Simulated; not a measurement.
# S2KNi2Ge2I4, a composed functional +U: a self-consistent calculation at fixed positions

Program: an electronic-structure code (development build), plane waves with its own PAW datasets. The cell is a stack of two films. It was generated, and needn't be a real material.

## Input

Lengths are in Å, energies in eV and positions fractional. Keys for the starting density, mixing and convergence are left out.

```yaml
crystal:
  lattice:
    - [7.871781, 0.039001, -0.048403]
    - [0.436255, 3.973959, 0.05134]
    - [-0.061246, 0.134715, 9.954795]
  atoms:
    - { symbol: S, position: [0.30502, 0.908113, 0.176007], spin: 0.0 }
    - { symbol: S, position: [0.691055, 0.223486, 0.132606], spin: 0.0 }
    - { symbol: K, position: [0.996723, 0.560115, 0.15141], spin: 0.0 }
    - { symbol: Ni, position: [0.419631, 0.336621, 0.081258], spin: 2.0 }
    - { symbol: Ni, position: [0.567027, 0.776846, 0.227576], spin: -2.0 }
    - { symbol: Ge, position: [0.118542, 0.5005, 0.429255], spin: 0.0 }
    - { symbol: Ge, position: [0.12204, 0.009919, 0.768766], spin: 0.0 }
    - { symbol: I, position: [0.355874, 0.01757, 0.546171], spin: 0.0 }
    - { symbol: I, position: [0.361712, 0.523154, 0.881943], spin: 0.0 }
    - { symbol: I, position: [0.864154, 0.02839, 0.54081], spin: 0.0 }
    - { symbol: I, position: [0.866465, 0.499531, 0.868708], spin: 0.0 }
kpoints:
  mp_grid: { grid: [3, 5, 2], shift: [0.5, 0.0, 0.5] }
magnetization:
  spin_polarized: true
scf:
  occupations: { method: fermi_dirac }
hamiltonian:
  pseudopotentials: { kind: paw }
  xc: { exchange: { rpw86: 0.11, slater: 0.89 }, correlation: lyp }
  hubbard:
    projectors: all-electron-ortho-atomic
    sites: [{ species: Ni, l: d, u_eff: 4.92 }]
total_charge: -1
basis:
  ecutwfc: 420
```

## Result

- Free energy: -52385.4136 eV per cell, -4762.3103 eV per atom (its zero depends on the PAW datasets)
- Energy extrapolated to zero smearing: -52385.3592 eV per cell
- Valence electrons: 154
- k-points at the start of the run: 15
- Spin: collinear
- Total spin moment of the cell: about -0.1 μB

Electrons near each atom are the smooth valence density's integral over a sphere (radii in Å: S 1.32, K 1.40, Ni 1.38, Ge 1.40, I 1.40). The spheres may overlap, only waves up to 11 Å⁻¹ are summed, and the values aren't ionic charges. The spin moments are the program's own, from other spheres that don't overlap.

| Atom | Electrons | Spin moment, μB |
|---|---|---|
| S 1 | 5.45 | 0.02 |
| S 2 | 5.37 | 0.03 |
| K 3 | 7.95 | 0.00 |
| Ni 4 | 18.25 | 0.69 |
| Ni 5 | 17.61 | -0.81 |
| Ge 6 | 12.53 | -0.01 |
| Ge 7 | 12.59 | 0.00 |
| I 8 | 15.10 | 0.00 |
| I 9 | 15.38 | 0.01 |
| I 10 | 15.07 | 0.00 |
| I 11 | 15.13 | 0.01 |

Long-wave Fourier components of the smooth valence density, as its integral over the cell times exp(-iG·r), in electrons:

| h k l | d, Å | Re | Im |
|---|---|---|---|
| 0 0 1 | 9.951 | 10.2 | -2.97 |
| 1 0 0 | 7.820 | -6.55 | -19.7 |
| 1 0 -1 | 6.195 | -27.9 | -23.5 |
| 1 0 1 | 6.104 | -13.5 | 25.7 |
| 0 0 2 | 4.976 | 7.02 | -7.74 |
| 1 0 -2 | 4.227 | -1.37 | -27.6 |
| 1 0 2 | 4.169 | 5.35 | 13.7 |
| 0 1 0 | 3.971 | -7.44 | 0.07 |
| 2 0 0 | 3.910 | 11.9 | 28.1 |
| 0 1 1 | 3.723 | -26.7 | 2.64 |
| 1 1 0 | 3.716 | -8.09 | 0.32 |
| 2 0 -1 | 3.658 | 30.9 | 28.9 |
| 0 1 -1 | 3.654 | -45.4 | -12.2 |
| 2 0 1 | 3.620 | -11.0 | -5.80 |

This state isn't known to be the ground state.
